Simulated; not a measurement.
# Mn2TeGe2, PBE: a self-consistent calculation at fixed positions

Program: an electronic-structure code (development build), plane waves with its own PAW datasets. The cell is a known structure type with other elements put in, then strained and with its atoms displaced. It was generated, and needn't be a real material.

## Input

Lengths are in Å, energies in eV and positions fractional. Keys for the starting density, mixing and convergence are left out.

```yaml
crystal:
  lattice:
    - [3.519067, -0.002113, 0.01639]
    - [1.763531, -6.649848, 0.105816]
    - [-0.016251, 0.051176, -3.479114]
  atoms:
    - { symbol: Mn, position: [0.172008, 0.704816, 0.958104] }
    - { symbol: Mn, position: [0.852727, 0.300618, 0.005009] }
    - { symbol: Te, position: [0.428735, 0.023916, 0.514312] }
    - { symbol: Ge, position: [0.233678, 0.417741, 0.508001] }
    - { symbol: Ge, position: [0.643172, 0.596708, 0.590655] }
kpoints:
  mp_grid: { grid: [5, 3, 5], shift: [0.0, 0.5, 0.0] }
magnetization:
  spin_polarized: false
scf:
  occupations: { method: fermi_dirac }
  lower_state_search: "off"
hamiltonian:
  pseudopotentials: { kind: paw }
  xc: pbe
basis:
  ecutwfc: 420
```

## Result

- Free energy: -23361.6200 eV per cell, -4672.3240 eV per atom (its zero depends on the PAW datasets)
- Energy extrapolated to zero smearing: -23361.4888 eV per cell
- Valence electrons: 74
- k-points at the start of the run: 38
- Spin: not polarised

Electrons near each atom are the smooth valence density's integral over a sphere (radii in Å: Mn 1.40, Te 1.40, Ge 1.40). The spheres may overlap, only waves up to 11 Å⁻¹ are summed, and the values aren't ionic charges.

| Atom | Electrons |
|---|---|
| Mn 1 | 14.79 |
| Mn 2 | 14.56 |
| Te 3 | 14.07 |
| Ge 4 | 13.91 |
| Ge 5 | 14.10 |

Long-wave Fourier components of the smooth valence density, as its integral over the cell times exp(-iG·r), in electrons:

| h k l | d, Å | Re | Im |
|---|---|---|---|
| 0 1 0 | 6.647 | -15.9 | -0.97 |
| 0 0 1 | 3.478 | -7.39 | 9.80 |
| 1 1 0 | 3.403 | -0.83 | -6.37 |
| 1 0 0 | 3.401 | -2.70 | -7.64 |
| 0 2 0 | 3.323 | 0.34 | -3.23 |
| 0 1 -1 | 3.119 | 5.37 | 6.01 |
| 0 1 1 | 3.045 | -5.99 | -3.33 |
| 1 2 0 | 2.757 | -13.6 | 4.86 |
| 1 -1 0 | 2.754 | -13.7 | 2.20 |
| 1 1 -1 | 2.453 | 20.6 | 0.09 |
| 0 2 -1 | 2.439 | -34.3 | 1.64 |
| 1 0 -1 | 2.433 | 20.3 | 8.09 |
| 1 0 1 | 2.430 | 19.3 | 3.11 |
| 1 1 1 | 2.412 | 25.3 | 2.04 |

This state isn't known to be the ground state.
